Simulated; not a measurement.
# Ag2GeSe4, r2SCANh: a self-consistent calculation at fixed positions

Program: an electronic-structure code (development build), plane waves with its own PAW datasets. The cell is a known structure type with other elements put in, at an estimated volume. It was generated, and needn't be a real material.

## Input

Lengths are in Å, energies in eV and positions fractional. Keys for the starting density, mixing and convergence are left out.

```yaml
crystal:
  lattice:
    - [0.0, 5.548023, 0.0]
    - [5.548023, 0.0, 0.0]
    - [2.774012, 2.774012, -5.499525]
  atoms:
    - { symbol: Ag, position: [0.75, 0.25, 0.5] }
    - { symbol: Ag, position: [0.5, 0.5, 0.0] }
    - { symbol: Ge, position: [0.25, 0.75, 0.5] }
    - { symbol: Se, position: [0.1197, 0.6891, 0.2354] }
    - { symbol: Se, position: [0.3109, 0.3551, 0.7646] }
    - { symbol: Se, position: [0.6449, 0.0755, 0.2354] }
    - { symbol: Se, position: [0.9245, 0.8803, 0.7646] }
kpoints:
  mp_grid: { grid: [2, 2, 2], shift: [0, 0, 0] }
magnetization:
  spin_polarized: false
scf:
  occupations: { method: fermi_dirac, width: 0.0206 }
hamiltonian:
  pseudopotentials: { kind: paw }
  xc: r2scanh
basis:
  ecutwfc: 500
```

## Result

The hybrid ran on the mesh above. Its free energy and density were then corrected to a 4×4×4 mesh, by adding the change that an r2SCAN run showed between the two meshes.

- Free energy: -41421.6149 eV per cell, -5917.3736 eV per atom (its zero depends on the PAW datasets)
- Valence electrons: 116
- k-points at the start of the run: 4
- Spin: not polarised

Electrons near each atom are the smooth valence density's integral over a sphere (radii in Å: Ag 1.40, Ge 1.40, Se 1.40). The spheres may overlap, only waves up to 11 Å⁻¹ are summed, and the values aren't ionic charges.

| Atom | Electrons |
|---|---|
| Ag 1 | 18.11 |
| Ag 2 | 18.08 |
| Ge 3 | 13.26 |
| Se 4 | 15.02 |
| Se 5 | 15.02 |
| Se 6 | 15.02 |
| Se 7 | 15.02 |

Long-wave Fourier components of the smooth valence density, as its integral over the cell times exp(-iG·r), in electrons:

| h k l | d, Å | Re | Im |
|---|---|---|---|
| 0 0 1 | 5.500 | -7.03 | 0.00 |
| 0 1 1 | 4.954 | -7.45 | -0.65 |
| 0 1 0 | 4.954 | -7.45 | 0.65 |
| 1 0 0 | 4.954 | -7.45 | -0.65 |
| 1 0 1 | 4.954 | -7.45 | 0.65 |
| 1 1 1 | 3.923 | -9.44 | 0.00 |
| 1 -1 0 | 3.923 | -9.44 | 0.00 |
| 1 -1 1 | 3.194 | 36.4 | 42.0 |
| 1 -1 -1 | 3.194 | 36.4 | -42.0 |
| 1 1 2 | 3.194 | 36.4 | -42.0 |
| 1 1 0 | 3.194 | 36.4 | 42.0 |
| 0 1 2 | 3.059 | -18.5 | -7.93 |
| 0 1 -1 | 3.059 | -18.5 | 7.93 |
| 1 0 2 | 3.059 | -18.5 | 7.93 |

This state isn't known to be the ground state.
